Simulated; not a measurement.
# TlLu, HSE06: a self-consistent calculation at fixed positions

Program: an electronic-structure code (development build), plane waves with its own PAW datasets. The cell is a known structure type with other elements put in, at an estimated volume. It was generated, and needn't be a real material.

## Input

Lengths are in Å, energies in eV and positions fractional. Keys for the starting density, mixing and convergence are left out.

```yaml
crystal:
  lattice:
    - [3.745545, 0.0, 0.0]
    - [0.0, 3.745545, 0.0]
    - [0.0, 0.0, 3.745545]
  atoms:
    - { symbol: Tl, position: [0.0, 0.0, 0.0] }
    - { symbol: Lu, position: [0.5, 0.5, 0.5] }
kpoints:
  mp_grid: { grid: [3, 3, 3], shift: [0, 0, 0] }
magnetization:
  spin_polarized: false
scf:
  occupations: { method: fermi_dirac }
hamiltonian:
  pseudopotentials: { kind: paw }
  xc: hse06
basis:
  ecutwfc: 420
```

## Result

The hybrid ran on the mesh above. Its free energy and density were then corrected to a 5×5×5 mesh, by adding the change that a PBE run showed between the two meshes.

- Free energy: -26180.6365 eV per cell, -13090.3183 eV per atom (its zero depends on the PAW datasets)
- Valence electrons: 38
- k-points at the start of the run: 4
- Spin: not polarised

Electrons near each atom are the smooth valence density's integral over a sphere (radii in Å: Tl 1.40, Lu 1.40). The spheres may overlap, only waves up to 11 Å⁻¹ are summed, and the values aren't ionic charges.

| Atom | Electrons |
|---|---|
| Tl 1 | 11.44 |
| Lu 2 | 22.74 |

Long-wave Fourier components of the smooth valence density, as its integral over the cell times exp(-iG·r), in electrons:

| h k l | d, Å | Re | Im |
|---|---|---|---|
| 0 0 1 | 3.745 | -10.6 | 0.00 |
| 0 1 0 | 3.745 | -10.6 | 0.00 |
| 1 0 0 | 3.745 | -10.6 | 0.00 |
| 0 1 1 | 2.648 | 21.8 | 0.00 |
| 0 1 -1 | 2.648 | 21.8 | 0.00 |
| 1 0 1 | 2.648 | 21.8 | 0.00 |
| 1 0 -1 | 2.648 | 21.8 | 0.00 |
| 1 1 0 | 2.648 | 21.8 | 0.00 |
| 1 -1 0 | 2.648 | 21.8 | 0.00 |
| 1 1 1 | 2.163 | -9.28 | 0.00 |
| 1 1 -1 | 2.163 | -9.28 | 0.00 |
| 1 -1 1 | 2.163 | -9.28 | 0.00 |
| 1 -1 -1 | 2.163 | -9.28 | 0.00 |
| 0 0 2 | 1.873 | 15.1 | 0.00 |

This state isn't known to be the ground state.
